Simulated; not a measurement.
# Pt2Yb2Sb2, PBE: a self-consistent calculation at fixed positions

Program: an electronic-structure code (development build), plane waves with its own PAW datasets. The cell is a known structure type with other elements put in, then strained and with its atoms displaced. It was generated, and needn't be a real material.

## Input

Lengths are in Å, energies in eV and positions fractional. Keys for the starting density, mixing and convergence are left out.

```yaml
crystal:
  lattice:
    - [4.533183, -0.023611, 0.002225]
    - [-2.287039, 3.941107, 0.015495]
    - [0.003708, 0.03196, 7.497525]
  atoms:
    - { symbol: Pt, position: [0.328969, 0.654868, 0.03264] }
    - { symbol: Pt, position: [0.665925, 0.314285, 0.542195] }
    - { symbol: Yb, position: [0.006641, 0.002545, 0.237906], spin: 1.0 }
    - { symbol: Yb, position: [0.993951, 0.993614, 0.745904], spin: -1.0 }
    - { symbol: Sb, position: [0.344728, 0.679222, 0.470835] }
    - { symbol: Sb, position: [0.66805, 0.333356, 0.967711] }
kpoints:
  mp_grid: { grid: [5, 5, 3], shift: [0.0, 0.5, 0.5] }
magnetization:
  spin_polarized: true
scf:
  occupations: { method: gaussian, width: 0.1921 }
hamiltonian:
  pseudopotentials: { kind: paw }
  xc: pbe
basis:
  ecutwfc: 420
```

## Result

- Free energy: -65610.6766 eV per cell, -10935.1128 eV per atom (its zero depends on the PAW datasets)
- Energy extrapolated to zero smearing: -65610.6003 eV per cell
- Valence electrons: 114
- k-points at the start of the run: 38
- Spin: collinear
- Total spin moment of the cell: about 0.0 μB

Electrons near each atom are the smooth valence density's integral over a sphere (radii in Å: Pt 1.40, Yb 1.40, Sb 1.40). The spheres may overlap, only waves up to 11 Å⁻¹ are summed, and the values aren't ionic charges. The spin moments are the program's own, from other spheres that don't overlap.

| Atom | Electrons | Spin moment, μB |
|---|---|---|
| Pt 1 | 17.09 | 0.00 |
| Pt 2 | 17.08 | 0.00 |
| Yb 3 | 22.05 | 0.10 |
| Yb 4 | 22.07 | -0.10 |
| Sb 5 | 13.29 | 0.00 |
| Sb 6 | 13.31 | 0.00 |

Long-wave Fourier components of the smooth valence density, as its integral over the cell times exp(-iG·r), in electrons:

| h k l | d, Å | Re | Im |
|---|---|---|---|
| 0 0 1 | 7.497 | 1.29 | 1.29 |
| 1 -1 0 | 3.944 | 12.6 | 0.64 |
| 0 1 0 | 3.929 | 14.8 | -0.40 |
| 1 0 0 | 3.909 | 13.1 | 0.17 |
| 0 0 2 | 3.749 | 5.68 | -7.58 |
| 1 -1 -1 | 3.496 | -5.26 | 4.25 |
| 0 1 1 | 3.492 | 5.55 | 3.61 |
| 1 -1 1 | 3.486 | 10.2 | 2.60 |
| 1 0 1 | 3.473 | -7.82 | -4.75 |
| 0 1 -1 | 3.468 | -9.30 | 3.65 |
| 1 0 -1 | 3.459 | 11.5 | -4.03 |
| 0 1 2 | 2.724 | -47.3 | -2.24 |
| 1 -1 -2 | 2.722 | -47.2 | 3.25 |
| 1 -1 2 | 2.713 | -47.7 | 0.22 |

This state isn't known to be the ground state.
